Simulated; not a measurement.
# Nb4Re4Ge4, a composed functional: a self-consistent calculation at fixed positions

Program: an electronic-structure code (development build), plane waves with its own PAW datasets. The cell is a known structure type with other elements put in, at an estimated volume. It was generated, and needn't be a real material.

## Input

Lengths are in Å, energies in eV and positions fractional. Keys for the starting density, mixing and convergence are left out.

```yaml
crystal:
  lattice:
    - [6.41238326, 0.0, 0.0]
    - [0.0, 3.82906449, 0.0]
    - [0.0, 0.0, 7.33307656]
  atoms:
    - { symbol: Nb, position: [0.01789, 0.25, 0.67656] }
    - { symbol: Nb, position: [0.48211, 0.75, 0.17656] }
    - { symbol: Nb, position: [0.51789, 0.25, 0.82344] }
    - { symbol: Nb, position: [0.98211, 0.75, 0.32344] }
    - { symbol: Re, position: [0.15738, 0.25, 0.06922] }
    - { symbol: Re, position: [0.34262, 0.75, 0.56922] }
    - { symbol: Re, position: [0.65738, 0.25, 0.43078] }
    - { symbol: Re, position: [0.84262, 0.75, 0.93078] }
    - { symbol: Ge, position: [0.27997, 0.25, 0.38311] }
    - { symbol: Ge, position: [0.22003, 0.75, 0.88311] }
    - { symbol: Ge, position: [0.77997, 0.25, 0.11689] }
    - { symbol: Ge, position: [0.72003, 0.75, 0.61689] }
kpoints:
  mp_grid: { grid: [3, 5, 3], shift: [0.0, 0.0, 0.0] }
magnetization:
  spin_polarized: false
scf:
  occupations: { method: fermi_dirac, width: 0.0155 }
  lower_state_search: "off"
hamiltonian:
  pseudopotentials: { kind: paw }
  xc: { exchange: r2scan, correlation: pbesol }
basis:
  ecutwfc: 500
```

## Result

- Free energy: -79089.5147 eV per cell, -6590.7929 eV per atom (its zero depends on the PAW datasets)
- Energy extrapolated to zero smearing: -79089.5132 eV per cell
- Valence electrons: 168
- k-points at the start of the run: 12
- Spin: not polarised

Electrons near each atom are the smooth valence density's integral over a sphere (radii in Å: Nb 1.40, Re 1.40, Ge 1.40). The spheres may overlap, only waves up to 11 Å⁻¹ are summed, and the values aren't ionic charges.

| Atom | Electrons |
|---|---|
| Nb 1 | 11.37 |
| Nb 2 | 11.37 |
| Nb 3 | 11.37 |
| Nb 4 | 11.37 |
| Re 5 | 14.10 |
| Re 6 | 14.10 |
| Re 7 | 14.10 |
| Re 8 | 14.10 |
| Ge 9 | 14.04 |
| Ge 10 | 14.04 |
| Ge 11 | 14.04 |
| Ge 12 | 14.04 |

Long-wave Fourier components of the smooth valence density, as its integral over the cell times exp(-iG·r), in electrons:

| h k l | d, Å | Re | Im |
|---|---|---|---|
| 1 0 1 | 4.827 | 12.7 | 0.00 |
| 1 0 -1 | 4.827 | 12.7 | 0.00 |
| 0 0 2 | 3.667 | 10.3 | 0.00 |
| 0 1 1 | 3.394 | -16.1 | 0.00 |
| 0 1 -1 | 3.394 | 16.1 | 0.00 |
| 2 0 0 | 3.206 | -23.5 | 0.00 |
| 1 0 2 | 3.183 | 14.0 | 0.00 |
| 1 0 -2 | 3.183 | -14.0 | 0.00 |
| 1 1 1 | 3.000 | 4.49 | 0.00 |
| 1 1 -1 | 3.000 | 4.49 | 0.00 |
| 1 -1 1 | 3.000 | -4.49 | 0.00 |
| 1 -1 -1 | 3.000 | -4.49 | 0.00 |
| 2 0 1 | 2.938 | 2.18 | 0.00 |
| 2 0 -1 | 2.938 | -2.18 | 0.00 |

This state isn't known to be the ground state.
